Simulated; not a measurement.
# Cd4Y2Zn3S3, r2SCAN: a self-consistent calculation at fixed positions

Program: an electronic-structure code (development build), plane waves with its own PAW datasets. The cell is a stack of two films. It was generated, and needn't be a real material.

## Input

Lengths are in Å, energies in eV and positions fractional. Keys for the starting density, mixing and convergence are left out.

```yaml
crystal:
  lattice:
    - [3.606348, 0.001182, 0.000591]
    - [-0.001406, -4.28768, 1.3e-05]
    - [0.002787, -5.2e-05, 16.981886]
  atoms:
    - { symbol: Cd, position: [0.070722, 0.11052, 0.046372] }
    - { symbol: Cd, position: [0.083417, 0.549885, 0.315042] }
    - { symbol: Cd, position: [0.158971, 0.563835, 0.13691] }
    - { symbol: Cd, position: [0.131672, 0.084126, 0.394344] }
    - { symbol: "Y", position: [0.618038, 0.060973, 0.217641] }
    - { symbol: "Y", position: [0.622692, 0.583978, 0.482578] }
    - { symbol: Zn, position: [0.005263, 0.799456, 0.598608] }
    - { symbol: Zn, position: [0.518571, 0.273783, 0.734511] }
    - { symbol: Zn, position: [0.985551, 0.754135, 0.881996] }
    - { symbol: S, position: [0.475118, 0.766825, 0.670886] }
    - { symbol: S, position: [0.003143, 0.270847, 0.820257] }
    - { symbol: S, position: [0.523863, 0.724963, 0.967202] }
kpoints:
  mp_grid: { grid: [5, 4, 1], shift: [0.0, 0.0, 0.5] }
magnetization:
  spin_polarized: false
scf:
  occupations: { method: fermi_dirac }
  lower_state_search: "off"
hamiltonian:
  pseudopotentials: { kind: paw }
  xc: r2scan
basis:
  ecutwfc: 500
```

## Result

- Free energy: -53490.0206 eV per cell, -4457.5017 eV per atom (its zero depends on the PAW datasets)
- Energy extrapolated to zero smearing: -53489.9390 eV per cell
- Valence electrons: 156
- k-points at the start of the run: 11
- Spin: not polarised

Electrons near each atom are the smooth valence density's integral over a sphere (radii in Å: Cd 1.40, Y 1.40, Zn 1.40, S 1.32). The spheres may overlap, only waves up to 11 Å⁻¹ are summed, and the values aren't ionic charges.

| Atom | Electrons |
|---|---|
| Cd 1 | 18.76 |
| Cd 2 | 19.02 |
| Cd 3 | 18.96 |
| Cd 4 | 19.02 |
| Y 5 | 8.83 |
| Y 6 | 8.86 |
| Zn 7 | 11.74 |
| Zn 8 | 11.40 |
| Zn 9 | 11.45 |
| S 10 | 5.59 |
| S 11 | 5.48 |
| S 12 | 5.41 |

Long-wave Fourier components of the smooth valence density, as its integral over the cell times exp(-iG·r), in electrons:

| h k l | d, Å | Re | Im |
|---|---|---|---|
| 0 0 1 | 16.982 | 3.30 | -24.2 |
| 0 0 2 | 8.491 | -2.69 | 1.57 |
| 0 0 3 | 5.661 | 10.7 | -19.1 |
| 0 1 0 | 4.288 | -2.45 | 7.34 |
| 0 0 4 | 4.245 | -20.9 | -8.27 |
| 0 1 1 | 4.157 | -2.44 | 2.93 |
| 0 1 -1 | 4.157 | 5.46 | -12.3 |
| 0 1 2 | 3.827 | 20.7 | 10.9 |
| 0 1 -2 | 3.827 | 11.2 | 4.92 |
| 1 0 0 | 3.606 | 41.7 | -27.6 |
| 1 0 1 | 3.528 | -13.3 | -25.7 |
| 1 0 -1 | 3.527 | 29.4 | 16.7 |
| 0 1 3 | 3.418 | -23.0 | -15.4 |
| 0 1 -3 | 3.418 | 48.8 | -0.28 |

This state isn't known to be the ground state.
